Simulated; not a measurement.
# I4H4O2, PBE: a self-consistent calculation at fixed positions

Program: an electronic-structure code (development build), plane waves with its own PAW datasets. The cell is a known structure type with other elements put in, then strained and with its atoms displaced. It was generated, and needn't be a real material.

## Input

Lengths are in Å, energies in eV and positions fractional. Keys for the starting density, mixing and convergence are left out.

```yaml
crystal:
  lattice:
    - [-0.046073, 0.012069, 5.779341]
    - [6.630285, -0.035169, -0.052744]
    - [3.307446, 5.861153, -2.903968]
  atoms:
    - { symbol: I, position: [0.856241, 0.309843, 0.705705] }
    - { symbol: I, position: [0.15388, 0.712546, 0.297373] }
    - { symbol: I, position: [0.655854, 0.996297, 0.30282] }
    - { symbol: I, position: [0.356082, 0.991205, 0.690086] }
    - { symbol: H, position: [0.575753, 0.576525, 0.173836] }
    - { symbol: H, position: [0.427013, 0.412972, 0.828139] }
    - { symbol: H, position: [0.899017, 0.766037, 0.820239] }
    - { symbol: H, position: [0.070797, 0.254449, 0.178216] }
    - { symbol: O, position: [0.2487, 0.487967, 0.996707] }
    - { symbol: O, position: [0.763227, 0.496324, 0.018943] }
kpoints:
  mp_grid: { grid: [4, 3, 3], shift: [0.5, 0.0, 0.5] }
magnetization:
  spin_polarized: false
scf:
  occupations: { method: gaussian, width: 0.0131 }
  lower_state_search: "off"
hamiltonian:
  pseudopotentials: { kind: paw }
  xc: pbe
basis:
  ecutwfc: 420
```

## Result

- Free energy: -31232.5191 eV per cell, -3123.2519 eV per atom (its zero depends on the PAW datasets)
- Energy extrapolated to zero smearing: -31232.5187 eV per cell
- Valence electrons: 84
- k-points at the start of the run: 18
- Spin: not polarised

Electrons near each atom are the smooth valence density's integral over a sphere (radii in Å: I 1.40, H 0.66, O 0.95). The spheres may overlap, only waves up to 11 Å⁻¹ are summed, and the values aren't ionic charges.

| Atom | Electrons |
|---|---|
| I 1 | 14.85 |
| I 2 | 14.85 |
| I 3 | 14.84 |
| I 4 | 14.85 |
| H 5 | 0.35 |
| H 6 | 0.35 |
| H 7 | 0.35 |
| H 8 | 0.35 |
| O 9 | 5.18 |
| O 10 | 5.18 |

Long-wave Fourier components of the smooth valence density, as its integral over the cell times exp(-iG·r), in electrons:

| h k l | d, Å | Re | Im |
|---|---|---|---|
| 0 0 1 | 5.885 | -5.66 | -0.66 |
| 0 1 0 | 5.802 | 7.64 | 1.13 |
| 0 1 1 | 5.750 | 5.79 | -2.83 |
| 1 0 0 | 5.195 | 0.58 | 0.19 |
| 1 0 -1 | 5.179 | 1.14 | 0.66 |
| 1 -1 -1 | 4.391 | 1.45 | 1.97 |
| 1 1 0 | 4.322 | -0.37 | -1.60 |
| 1 -1 0 | 3.536 | -33.5 | 0.28 |
| 1 -1 -2 | 3.502 | 35.2 | -2.00 |
| 1 1 -1 | 3.490 | -32.2 | 2.29 |
| 1 1 1 | 3.477 | 32.4 | -0.97 |
| 0 1 -1 | 3.392 | -34.8 | -0.06 |
| 0 1 2 | 3.361 | -31.3 | -0.33 |
| 0 2 1 | 3.315 | -6.73 | 0.68 |

This state isn't known to be the ground state.
